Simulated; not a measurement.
# Bi4Se6, a composed functional: a self-consistent calculation at fixed positions

Program: an electronic-structure code (development build), plane waves with its own PAW datasets. The cell is a known structure type with other elements put in, at an estimated volume. It was generated, and needn't be a real material.

## Input

Lengths are in Å, energies in eV and positions fractional. Keys for the starting density, mixing and convergence are left out.

```yaml
crystal:
  lattice:
    - [0.0, 3.992699, 0.0]
    - [7.124364, -1.99635, 0.0]
    - [0.87884, 0.0, -9.77019]
  atoms:
    - { symbol: Bi, position: [0.61211, 0.22422, 0.55831] }
    - { symbol: Bi, position: [0.38789, 0.77578, 0.44169] }
    - { symbol: Bi, position: [0.20338, 0.40676, 0.85871] }
    - { symbol: Bi, position: [0.79662, 0.59324, 0.14129] }
    - { symbol: Se, position: [0.02929, 0.05858, 0.71286] }
    - { symbol: Se, position: [0.97071, 0.94142, 0.28714] }
    - { symbol: Se, position: [0.77848, 0.55696, 0.66021] }
    - { symbol: Se, position: [0.22152, 0.44304, 0.33979] }
    - { symbol: Se, position: [0.37395, 0.7479, 0.9647] }
    - { symbol: Se, position: [0.62605, 0.2521, 0.0353] }
kpoints:
  mp_grid: { grid: [3, 2, 1], shift: [0, 0, 0] }
magnetization:
  spin_polarized: false
scf:
  occupations: { method: fermi_dirac }
hamiltonian:
  pseudopotentials: { kind: paw }
  xc: { preset: r2scan0, exx: 0.216 }
basis:
  ecutwfc: 500
```

## Result

The hybrid ran on the mesh above. Its free energy and density were then corrected to a 5×3×2 mesh, by adding the change that an r2SCAN run showed between the two meshes.

- Free energy: -82503.6913 eV per cell, -8250.3691 eV per atom (its zero depends on the PAW datasets)
- Valence electrons: 156
- k-points at the start of the run: 4
- Spin: not polarised

Electrons near each atom are the smooth valence density's integral over a sphere (radii in Å: Bi 1.40, Se 1.40). The spheres may overlap, only waves up to 11 Å⁻¹ are summed, and the values aren't ionic charges.

| Atom | Electrons |
|---|---|
| Bi 1 | 12.75 |
| Bi 2 | 12.75 |
| Bi 3 | 12.70 |
| Bi 4 | 12.70 |
| Se 5 | 15.01 |
| Se 6 | 15.01 |
| Se 7 | 15.05 |
| Se 8 | 15.05 |
| Se 9 | 15.01 |
| Se 10 | 15.01 |

Long-wave Fourier components of the smooth valence density, as its integral over the cell times exp(-iG·r), in electrons:

| h k l | d, Å | Re | Im |
|---|---|---|---|
| 0 0 1 | 9.770 | -1.90 | 0.00 |
| 0 1 0 | 7.096 | -17.9 | 0.00 |
| 0 1 1 | 6.003 | 5.66 | 0.00 |
| 0 1 -1 | 5.511 | -22.3 | 0.00 |
| 0 0 2 | 4.885 | 0.83 | 0.00 |
| 0 1 2 | 4.204 | -15.0 | 0.00 |
| 0 1 -2 | 3.865 | 3.79 | 0.00 |
| 1 0 0 | 3.844 | 2.26 | 0.00 |
| 1 -1 0 | 3.844 | 2.26 | 0.00 |
| 1 -1 -1 | 3.607 | -10.3 | 0.00 |
| 1 0 1 | 3.607 | -10.3 | 0.00 |
| 0 2 0 | 3.548 | 1.68 | 0.00 |
| 1 0 -1 | 3.547 | -5.35 | 0.00 |
| 1 -1 1 | 3.547 | -5.36 | 0.00 |

This state isn't known to be the ground state.
